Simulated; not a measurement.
# Pd2Cl4, PBE: a self-consistent calculation at fixed positions

Program: an electronic-structure code (development build), plane waves with its own PAW datasets. The cell matches entry 1010447 of the Crystallography Open Database, at 0.971 times its volume per atom.

## Input

Lengths are in Å, energies in eV and positions fractional. Keys for the starting density, mixing and convergence are left out.

```yaml
crystal:
  lattice:
    - [3.772221, 0.0, 0.0]
    - [0.0, 3.306881, 0.0]
    - [0.0, 0.0, 10.890926]
  atoms:
    - { symbol: Pd, position: [0.0, 0.5, 0.0] }
    - { symbol: Pd, position: [0.5, 0.0, 0.5] }
    - { symbol: Cl, position: [0.173, 0.0, 0.132] }
    - { symbol: Cl, position: [0.327, 0.5, 0.632] }
    - { symbol: Cl, position: [0.673, 0.5, 0.368] }
    - { symbol: Cl, position: [0.827, 0.0, 0.868] }
kpoints:
  mp_grid: { grid: [5, 5, 2], shift: [0.0, 0.0, 0.0] }
magnetization:
  spin_polarized: false
scf:
  occupations: { method: fermi_dirac, width: 0.0541 }
  lower_state_search: "off"
hamiltonian:
  pseudopotentials: { kind: paw }
  xc: pbe
basis:
  ecutwfc: 420
```

## Result

- Free energy: -18266.2677 eV per cell, -3044.3779 eV per atom (its zero depends on the PAW datasets)
- Energy extrapolated to zero smearing: -18266.2676 eV per cell
- Valence electrons: 64
- k-points at the start of the run: 18
- Spin: not polarised

Electrons near each atom are the smooth valence density's integral over a sphere (radii in Å: Pd 1.40, Cl 1.28). The spheres may overlap, only waves up to 11 Å⁻¹ are summed, and the values aren't ionic charges.

| Atom | Electrons |
|---|---|
| Pd 1 | 17.48 |
| Pd 2 | 17.48 |
| Cl 3 | 6.29 |
| Cl 4 | 6.29 |
| Cl 5 | 6.29 |
| Cl 6 | 6.29 |

Long-wave Fourier components of the smooth valence density, as its integral over the cell times exp(-iG·r), in electrons:

| h k l | d, Å | Re | Im |
|---|---|---|---|
| 0 0 2 | 5.446 | 29.0 | 0.00 |
| 1 0 1 | 3.564 | 31.2 | 0.00 |
| 1 0 -1 | 3.564 | 31.2 | 0.00 |
| 0 1 1 | 3.164 | -14.0 | 0.00 |
| 0 1 -1 | 3.164 | -14.0 | 0.00 |
| 1 0 2 | 3.101 | -12.5 | 0.00 |
| 1 0 -2 | 3.101 | 12.5 | 0.00 |
| 0 0 4 | 2.723 | 9.66 | 0.00 |
| 1 0 3 | 2.616 | 16.4 | 0.00 |
| 1 0 -3 | 2.616 | 16.4 | 0.00 |
| 1 1 0 | 2.487 | -14.9 | 0.00 |
| 1 -1 0 | 2.487 | -14.9 | 0.00 |
| 0 1 3 | 2.445 | -27.1 | 0.00 |
| 0 1 -3 | 2.445 | -27.1 | 0.00 |

This state isn't known to be the ground state.
